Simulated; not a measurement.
# P2I4, a composed functional: a self-consistent calculation at fixed positions

Program: an electronic-structure code (development build), plane waves with its own PAW datasets. The cell matches entry 2004493 of the Crystallography Open Database, at 1.030 times its volume per atom.

## Input

Lengths are in Å, energies in eV and positions fractional. Keys for the starting density, mixing and convergence are left out.

```yaml
crystal:
  lattice:
    - [4.504924, 0.0, 0.0]
    - [1.017026, 7.040274, 0.0]
    - [2.063429, 0.906741, 7.067651]
  atoms:
    - { symbol: P, position: [0.607, 0.1395, 0.9628] }
    - { symbol: P, position: [0.393, 0.8605, 0.0372] }
    - { symbol: I, position: [0.44239, 0.22834, 0.66245] }
    - { symbol: I, position: [0.55761, 0.77166, 0.33755] }
    - { symbol: I, position: [0.18239, 0.3085, 0.19424] }
    - { symbol: I, position: [0.81761, 0.6915, 0.80576] }
kpoints:
  mp_grid: { grid: [3, 2, 2], shift: [0, 0, 0] }
magnetization:
  spin_polarized: false
scf:
  occupations: { method: fermi_dirac }
hamiltonian:
  pseudopotentials: { kind: paw }
  xc: { exchange: pbe, correlation: pbe, exx: { coeff: 0.224 } }
basis:
  ecutwfc: 420
```

## Result

The hybrid ran on the mesh above. Its free energy and density were then corrected to a 4×3×3 mesh, by adding the change that a PBE run showed between the two meshes.

- Free energy: -31577.8627 eV per cell, -5262.9771 eV per atom (its zero depends on the PAW datasets)
- Valence electrons: 78
- k-points at the start of the run: 8
- Spin: not polarised

Electrons near each atom are the smooth valence density's integral over a sphere (radii in Å: P 1.39, I 1.40). The spheres may overlap, only waves up to 11 Å⁻¹ are summed, and the values aren't ionic charges.

| Atom | Electrons |
|---|---|
| P 1 | 4.42 |
| P 2 | 4.42 |
| I 3 | 15.08 |
| I 4 | 15.08 |
| I 5 | 15.08 |
| I 6 | 15.08 |

Long-wave Fourier components of the smooth valence density, as its integral over the cell times exp(-iG·r), in electrons:

| h k l | d, Å | Re | Im |
|---|---|---|---|
| 0 0 1 | 7.068 | 2.45 | 0.00 |
| 0 1 0 | 6.983 | -1.59 | 0.00 |
| 0 1 1 | 5.317 | -0.87 | 0.00 |
| 0 1 -1 | 4.679 | -1.70 | 0.00 |
| 1 0 0 | 4.304 | -17.9 | 0.00 |
| 1 0 1 | 4.195 | -3.03 | 0.00 |
| 1 1 1 | 3.914 | -23.1 | 0.00 |
| 1 1 0 | 3.846 | -35.6 | 0.00 |
| 0 0 2 | 3.534 | -23.9 | 0.00 |
| 1 -1 0 | 3.505 | 16.8 | 0.00 |
| 0 2 0 | 3.491 | -39.4 | 0.00 |
| 1 -1 1 | 3.345 | 32.0 | 0.00 |
| 0 1 2 | 3.328 | -24.2 | 0.00 |
| 1 0 -1 | 3.312 | 23.5 | 0.00 |

This state isn't known to be the ground state.
